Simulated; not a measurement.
# Cu4Cl7Br, PBE: a self-consistent calculation at fixed positions

Program: an electronic-structure code (development build), plane waves with its own PAW datasets. The cell is a crystal's, with a point defect. It was generated, and needn't be a real material.

## Input

Lengths are in Å, energies in eV and positions fractional. Keys for the starting density, mixing and convergence are left out.

```yaml
crystal:
  lattice:
    - [0.030033, 6.4506, 0.043307]
    - [6.689592, -3.19388, 0.121706]
    - [0.066433, 1.575592, -5.644922]
  atoms:
    - { symbol: Cu, position: [0.033759, 0.990743, 0.972351] }
    - { symbol: Cu, position: [0.999453, 0.487114, 0.991601] }
    - { symbol: Cu, position: [0.472912, 0.990063, 0.003943] }
    - { symbol: Cu, position: [0.482685, 0.483267, 0.006238] }
    - { symbol: Cl, position: [0.275845, 0.40311, 0.769849] }
    - { symbol: Cl, position: [0.279047, 0.897718, 0.762163] }
    - { symbol: Br, position: [0.748099, 0.40024, 0.795197] }
    - { symbol: Cl, position: [0.736335, 0.876378, 0.766527] }
    - { symbol: Cl, position: [0.228305, 0.113115, 0.242474] }
    - { symbol: Cl, position: [0.263153, 0.636042, 0.238703] }
    - { symbol: Cl, position: [0.733271, 0.11403, 0.226747] }
    - { symbol: Cl, position: [0.76076, 0.620078, 0.239006] }
kpoints:
  mp_grid: { grid: [3, 3, 3], shift: [0.5, 0.0, 0.0] }
magnetization:
  spin_polarized: false
scf:
  occupations: { method: fermi_dirac }
  lower_state_search: "off"
hamiltonian:
  pseudopotentials: { kind: paw }
  xc: pbe
basis:
  ecutwfc: 420
```

## Result

- Free energy: -36843.3876 eV per cell, -3070.2823 eV per atom (its zero depends on the PAW datasets)
- Energy extrapolated to zero smearing: -36843.2434 eV per cell
- Valence electrons: 132
- k-points at the start of the run: 14
- Spin: not polarised

Electrons near each atom are the smooth valence density's integral over a sphere (radii in Å: Cu 1.40, Cl 1.28, Br 1.40). The spheres may overlap, only waves up to 11 Å⁻¹ are summed, and the values aren't ionic charges.

| Atom | Electrons |
|---|---|
| Cu 1 | 18.85 |
| Cu 2 | 19.03 |
| Cu 3 | 19.09 |
| Cu 4 | 19.18 |
| Cl 5 | 6.40 |
| Cl 6 | 6.53 |
| Br 7 | 6.54 |
| Cl 8 | 6.22 |
| Cl 9 | 6.29 |
| Cl 10 | 6.24 |
| Cl 11 | 6.22 |
| Cl 12 | 6.21 |

Long-wave Fourier components of the smooth valence density, as its integral over the cell times exp(-iG·r), in electrons:

| h k l | d, Å | Re | Im |
|---|---|---|---|
| 0 1 0 | 6.705 | 0.41 | 0.67 |
| 1 0 0 | 5.672 | -2.48 | -8.47 |
| 0 0 1 | 5.655 | 74.2 | 2.20 |
| 1 -1 0 | 5.620 | -0.42 | -5.04 |
| 1 0 1 | 4.578 | 0.36 | -4.29 |
| 1 -1 1 | 4.577 | -1.36 | -2.62 |
| 0 1 -1 | 4.346 | -0.17 | -3.28 |
| 0 1 1 | 4.300 | -1.35 | -0.17 |
| 1 1 0 | 3.652 | -0.59 | -4.62 |
| 1 -2 0 | 3.611 | -1.52 | -5.35 |
| 1 0 -1 | 3.604 | -1.49 | -8.94 |
| 1 -1 -1 | 3.578 | -1.05 | -6.83 |
| 0 2 0 | 3.353 | 64.4 | 8.12 |
| 1 1 1 | 3.293 | 0.23 | -3.74 |

This state isn't known to be the ground state.
